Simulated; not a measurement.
# In8Ni2La2, a composed functional: a self-consistent calculation at fixed positions

Program: an electronic-structure code (development build), plane waves with its own PAW datasets. The cell is disordered. It was generated, and needn't be a real material.

## Input

Lengths are in Å, energies in eV and positions fractional. Keys for the starting density, mixing and convergence are left out.

```yaml
crystal:
  lattice:
    - [6.990409, 0.24265, -0.145621]
    - [-0.214299, 6.49518, 1.576078]
    - [0.649635, -0.166963, 6.334209]
  atoms:
    - { symbol: In, position: [0.645957, 0.804963, 0.015542] }
    - { symbol: In, position: [0.940545, 0.08027, 0.811987] }
    - { symbol: Ni, position: [0.774701, 0.073729, 0.221237] }
    - { symbol: Ni, position: [0.104564, 0.503007, 0.397838] }
    - { symbol: In, position: [0.455447, 0.243395, 0.986655] }
    - { symbol: In, position: [0.940825, 0.666364, 0.791942] }
    - { symbol: In, position: [0.32656, 0.591427, 0.724387] }
    - { symbol: In, position: [0.761899, 0.683367, 0.425455] }
    - { symbol: La, position: [0.153541, 0.953591, 0.400263] }
    - { symbol: La, position: [0.502524, 0.295047, 0.467134] }
    - { symbol: In, position: [0.273286, 0.889609, 0.940187] }
    - { symbol: In, position: [0.070697, 0.341308, 0.05671] }
kpoints:
  mp_grid: { grid: [3, 3, 3], shift: [0.5, 0.0, 0.0] }
magnetization:
  spin_polarized: false
scf:
  occupations: { method: fermi_dirac }
  lower_state_search: "off"
hamiltonian:
  pseudopotentials: { kind: paw }
  xc:
    exchange: { pbe: { weight: 1.0, kappa: 0.736, mu: 0.1134 } }
    correlation: pbesol
basis:
  ecutwfc: 420
```

## Result

- Free energy: -68026.3629 eV per cell, -5668.8636 eV per atom (its zero depends on the PAW datasets)
- Energy extrapolated to zero smearing: -68026.2354 eV per cell
- Valence electrons: 162
- k-points at the start of the run: 14
- Spin: not polarised

Electrons near each atom are the smooth valence density's integral over a sphere (radii in Å: In 1.40, Ni 1.38, La 1.40). The spheres may overlap, only waves up to 11 Å⁻¹ are summed, and the values aren't ionic charges.

| Atom | Electrons |
|---|---|
| In 1 | 11.64 |
| In 2 | 11.61 |
| Ni 3 | 17.50 |
| Ni 4 | 17.33 |
| In 5 | 11.64 |
| In 6 | 11.76 |
| In 7 | 11.72 |
| In 8 | 11.62 |
| La 9 | 8.34 |
| La 10 | 8.26 |
| In 11 | 11.73 |
| In 12 | 11.69 |

Long-wave Fourier components of the smooth valence density, as its integral over the cell times exp(-iG·r), in electrons:

| h k l | d, Å | Re | Im |
|---|---|---|---|
| 1 0 0 | 6.972 | 20.0 | -1.45 |
| 0 1 0 | 6.543 | 1.02 | 4.96 |
| 0 0 1 | 6.212 | 13.2 | -6.01 |
| 0 1 1 | 5.057 | 9.15 | -15.1 |
| 1 0 1 | 4.841 | 7.39 | -0.24 |
| 1 -1 0 | 4.820 | -1.55 | 16.3 |
| 1 1 0 | 4.723 | -10.4 | 24.4 |
| 1 0 -1 | 4.458 | -24.4 | 3.78 |
| 1 1 1 | 4.198 | 5.40 | 3.20 |
| 0 1 -1 | 4.102 | 38.8 | -1.46 |
| 1 -1 -1 | 3.996 | -13.2 | 2.11 |
| 1 -1 1 | 3.644 | 14.0 | 16.2 |
| 2 0 0 | 3.486 | -5.48 | -2.49 |
| 1 1 -1 | 3.436 | -6.95 | -22.7 |

This state isn't known to be the ground state.
